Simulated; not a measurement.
# Os4Se8, r2SCAN with spin-orbit coupling: a self-consistent calculation at fixed positions

Program: an electronic-structure code (development build), plane waves with its own PAW datasets. The cell is a known structure type with other elements put in, then strained and with its atoms displaced. It was generated, and needn't be a real material.

## Input

Lengths are in Å, energies in eV and positions fractional. Keys for the starting density, mixing and convergence are left out.

```yaml
crystal:
  lattice:
    - [6.095301, 0.090033, 0.078161]
    - [0.090033, 6.096457, -0.040739]
    - [0.078161, -0.040739, 6.021332]
  atoms:
    - { symbol: Os, position: [0.994423, 0.999435, 0.028398] }
    - { symbol: Os, position: [0.499599, 0.991336, 0.5009] }
    - { symbol: Os, position: [0.503753, 0.525898, 0.997048] }
    - { symbol: Os, position: [0.008408, 0.513442, 0.523284] }
    - { symbol: Se, position: [0.372877, 0.352856, 0.399663] }
    - { symbol: Se, position: [0.12239, 0.640119, 0.874114] }
    - { symbol: Se, position: [0.852661, 0.136306, 0.62027] }
    - { symbol: Se, position: [0.633059, 0.892825, 0.109053] }
    - { symbol: Se, position: [0.628265, 0.598264, 0.61637] }
    - { symbol: Se, position: [0.879052, 0.393722, 0.118297] }
    - { symbol: Se, position: [0.076213, 0.918701, 0.408936] }
    - { symbol: Se, position: [0.433073, 0.097605, 0.887542] }
kpoints:
  mp_grid: { grid: [3, 3, 3], shift: [0.0, 0.5, 0.0] }
magnetization:
  noncollinear: true
  spin_orbit: true
scf:
  occupations: { method: fermi_dirac }
hamiltonian:
  pseudopotentials: { kind: paw_fr }
  xc: r2scan
basis:
  ecutwfc: 500
```

## Result

- Free energy: -89290.1387 eV per cell, -7440.8449 eV per atom (its zero depends on the PAW datasets)
- Energy extrapolated to zero smearing: -89290.1297 eV per cell
- Valence electrons: 192
- k-points at the start of the run: 14
- Spin: spinor wavefunctions, with every site's spin moment under 0.01 μB

Electrons near each atom are the smooth valence density's integral over a sphere (radii in Å: Os 1.40, Se 1.40). The spheres may overlap, only waves up to 11 Å⁻¹ are summed, and the values aren't ionic charges.

| Atom | Electrons |
|---|---|
| Os 1 | 14.98 |
| Os 2 | 15.01 |
| Os 3 | 14.86 |
| Os 4 | 15.00 |
| Se 5 | 15.22 |
| Se 6 | 15.31 |
| Se 7 | 15.33 |
| Se 8 | 15.54 |
| Se 9 | 15.31 |
| Se 10 | 15.15 |
| Se 11 | 15.36 |
| Se 12 | 15.34 |

Long-wave Fourier components of the smooth valence density, as the integral over the cell of the density times exp(-iG·r), in electrons:

| h k l | d, Å | Re | Im |
|---|---|---|---|
| 0 1 0 | 6.094 | 4.22 | 0.14 |
| 1 0 0 | 6.092 | -0.63 | 9.59 |
| 0 0 1 | 6.019 | -2.12 | 3.77 |
| 1 1 0 | 4.374 | -0.65 | 5.19 |
| 1 0 1 | 4.339 | -3.49 | -1.12 |
| 0 1 -1 | 4.313 | 4.67 | 11.9 |
| 0 1 1 | 4.253 | -2.85 | 1.27 |
| 1 -1 0 | 4.245 | -3.32 | -0.80 |
| 1 0 -1 | 4.227 | -3.66 | 7.17 |
| 1 1 1 | 3.553 | 2.45 | 1.04 |
| 1 1 -1 | 3.524 | 6.93 | -3.42 |
| 1 -1 1 | 3.516 | -0.69 | -7.48 |
| 1 -1 -1 | 3.425 | -4.27 | 15.2 |
| 0 2 0 | 3.047 | 47.7 | -4.54 |

This state isn't known to be the ground state.
